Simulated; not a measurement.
# Eu2Ge2Se8In2, PBE: a self-consistent calculation at fixed positions

Program: an electronic-structure code (development build), plane waves with its own PAW datasets. The cell is a known structure type with other elements put in, then strained and with its atoms displaced. It was generated, and needn't be a real material.

## Input

Lengths are in Å, energies in eV and positions fractional. Keys for the starting density, mixing and convergence are left out.

```yaml
crystal:
  lattice:
    - [-10.94995, -0.03225, -0.032914]
    - [-0.005723, -5.346112, 3.309213]
    - [0.026153, 5.379594, 3.362529]
  atoms:
    - { symbol: Eu, position: [0.480584, 0.646279, 0.640672] }
    - { symbol: Eu, position: [0.007142, 0.695402, 0.65572] }
    - { symbol: Ge, position: [0.269929, 0.914662, 0.34029] }
    - { symbol: Ge, position: [0.762256, 0.378264, 0.915214] }
    - { symbol: Se, position: [0.241345, 0.308225, 0.436667] }
    - { symbol: Se, position: [0.739863, 0.476525, 0.351427] }
    - { symbol: Se, position: [0.418605, 0.679965, 0.183211] }
    - { symbol: Se, position: [0.586032, 0.161012, 0.69401] }
    - { symbol: Se, position: [0.063491, 0.731158, 0.200417] }
    - { symbol: Se, position: [0.9255, 0.158684, 0.693644] }
    - { symbol: Se, position: [0.742005, 0.741044, 0.960233] }
    - { symbol: Se, position: [0.253562, 0.894115, 0.735936] }
    - { symbol: In, position: [0.22491, 0.401333, 0.012542] }
    - { symbol: In, position: [0.748579, 0.033339, 0.336863] }
kpoints:
  mp_grid: { grid: [2, 3, 3], shift: [0.5, 0.0, 0.5] }
magnetization:
  spin_polarized: false
scf:
  occupations: { method: fermi_dirac }
  lower_state_search: "off"
hamiltonian:
  pseudopotentials: { kind: paw }
  xc: pbe
basis:
  ecutwfc: 420
```

## Result

- Free energy: -81065.8601 eV per cell, -5790.4186 eV per atom (its zero depends on the PAW datasets)
- Energy extrapolated to zero smearing: -81064.9050 eV per cell
- Valence electrons: 216
- k-points at the start of the run: 9
- Spin: not polarised

Electrons near each atom are the smooth valence density's integral over a sphere (radii in Å: Eu 1.40, Ge 1.40, Se 1.40, In 1.40). The spheres may overlap, only waves up to 11 Å⁻¹ are summed, and the values aren't ionic charges.

| Atom | Electrons |
|---|---|
| Eu 1 | 14.68 |
| Eu 2 | 14.68 |
| Ge 3 | 13.31 |
| Ge 4 | 13.26 |
| Se 5 | 15.02 |
| Se 6 | 14.96 |
| Se 7 | 15.27 |
| Se 8 | 15.01 |
| Se 9 | 15.05 |
| Se 10 | 15.07 |
| Se 11 | 15.38 |
| Se 12 | 15.06 |
| In 13 | 11.46 |
| In 14 | 11.56 |

Long-wave Fourier components of the smooth valence density, as its integral over the cell times exp(-iG·r), in electrons:

| h k l | d, Å | Re | Im |
|---|---|---|---|
| 1 0 0 | 10.950 | 1.34 | -1.18 |
| 0 0 1 | 5.690 | -16.3 | 9.12 |
| 0 1 0 | 5.640 | -10.9 | 23.9 |
| 2 0 0 | 5.475 | -41.5 | 0.16 |
| 0 1 -1 | 5.363 | -32.5 | 0.50 |
| 1 0 -1 | 5.066 | 16.1 | 10.7 |
| 1 0 1 | 5.032 | -11.6 | 14.1 |
| 1 -1 0 | 5.018 | -14.2 | -8.46 |
| 1 1 0 | 5.010 | 23.5 | -9.03 |
| 1 1 -1 | 4.827 | -12.3 | -6.04 |
| 1 -1 1 | 4.805 | 7.49 | -2.82 |
| 2 0 -1 | 3.962 | -12.5 | -29.1 |
| 2 -1 0 | 3.932 | 2.51 | -25.2 |
| 2 0 1 | 3.929 | -12.8 | 26.7 |

This state isn't known to be the ground state.
